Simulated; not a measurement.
# Np2Fe4, PBE +U: a self-consistent calculation at fixed positions

Program: an electronic-structure code (development build), plane waves with its own PAW datasets. The cell matches entry 1522347 of the Crystallography Open Database, at 1.045 times its volume per atom.

## Input

Lengths are in Å, energies in eV and positions fractional. Keys for the starting density, mixing and convergence are left out.

```yaml
crystal:
  lattice:
    - [0.0, 3.62551434, 3.62551434]
    - [3.62551434, 0.0, 3.62551434]
    - [3.62551434, 3.62551434, 0.0]
  atoms:
    - { symbol: Np, position: [0.0, 0.0, 0.0] }
    - { symbol: Np, position: [0.25, 0.25, 0.25] }
    - { symbol: Fe, position: [0.625, 0.625, 0.625] }
    - { symbol: Fe, position: [0.125, 0.625, 0.625] }
    - { symbol: Fe, position: [0.625, 0.625, 0.125] }
    - { symbol: Fe, position: [0.625, 0.125, 0.625] }
kpoints:
  mp_grid: { grid: [4, 4, 4], shift: [0.0, 0.0, 0.0] }
magnetization:
  spin_polarized: true
scf:
  occupations: { method: fermi_dirac }
hamiltonian:
  pseudopotentials: { kind: paw }
  xc: pbe
  hubbard:
    projectors: all-electron-ortho-atomic
    sites:
      - { species: Fe, l: d, u_eff: 1.08 }
      - { species: Np, l: f, u_eff: 5.85 }
basis:
  ecutwfc: 420
```

## Result

- Free energy: -47042.9593 eV per cell, -7840.4932 eV per atom (its zero depends on the PAW datasets)
- Energy extrapolated to zero smearing: -47042.8694 eV per cell
- Valence electrons: 94
- k-points at the start of the run: 36 (the crystal's symmetry wasn't imposed)
- Spin: collinear
- Total spin moment of the cell: about -0.4 μB

Electrons near each atom are the smooth valence density's integral over a sphere (radii in Å: Np 1.40, Fe 1.40). The spheres may overlap, only waves up to 11 Å⁻¹ are summed, and the values aren't ionic charges. The spin moments are the program's own, from other spheres that don't overlap.

| Atom | Electrons | Spin moment, μB |
|---|---|---|
| Np 1 | 12.36 | -4.04 |
| Np 2 | 12.36 | -4.04 |
| Fe 3 | 15.86 | 2.30 |
| Fe 4 | 15.86 | 2.30 |
| Fe 5 | 15.86 | 2.30 |
| Fe 6 | 15.86 | 2.30 |

Long-wave Fourier components of the smooth valence density, as the integral over the cell of the density times exp(-iG·r), in electrons:

| h k l | d, Å | Re | Im |
|---|---|---|---|
| 0 0 1 | 4.186 | -9.33 | 9.33 |
| 0 1 0 | 4.186 | -9.33 | 9.33 |
| 1 0 0 | 4.186 | -9.33 | 9.33 |
| 1 1 1 | 4.186 | -9.33 | -9.33 |
| 0 1 -1 | 2.564 | 10.2 | 0.00 |
| 1 0 -1 | 2.564 | 10.2 | 0.00 |
| 1 1 2 | 2.564 | 10.2 | 0.00 |
| 1 2 1 | 2.564 | 10.2 | 0.00 |
| 1 -1 0 | 2.564 | 10.2 | 0.00 |
| 2 1 1 | 2.564 | 10.2 | 0.00 |
| 0 1 2 | 2.186 | 16.5 | 16.5 |
| 0 2 1 | 2.186 | 16.5 | 16.5 |
| 1 0 2 | 2.186 | 16.5 | 16.5 |
| 1 1 -1 | 2.186 | 16.5 | -16.5 |

This state isn't known to be the ground state. An open f shell has many self-consistent states, and a run often ends in a higher one.
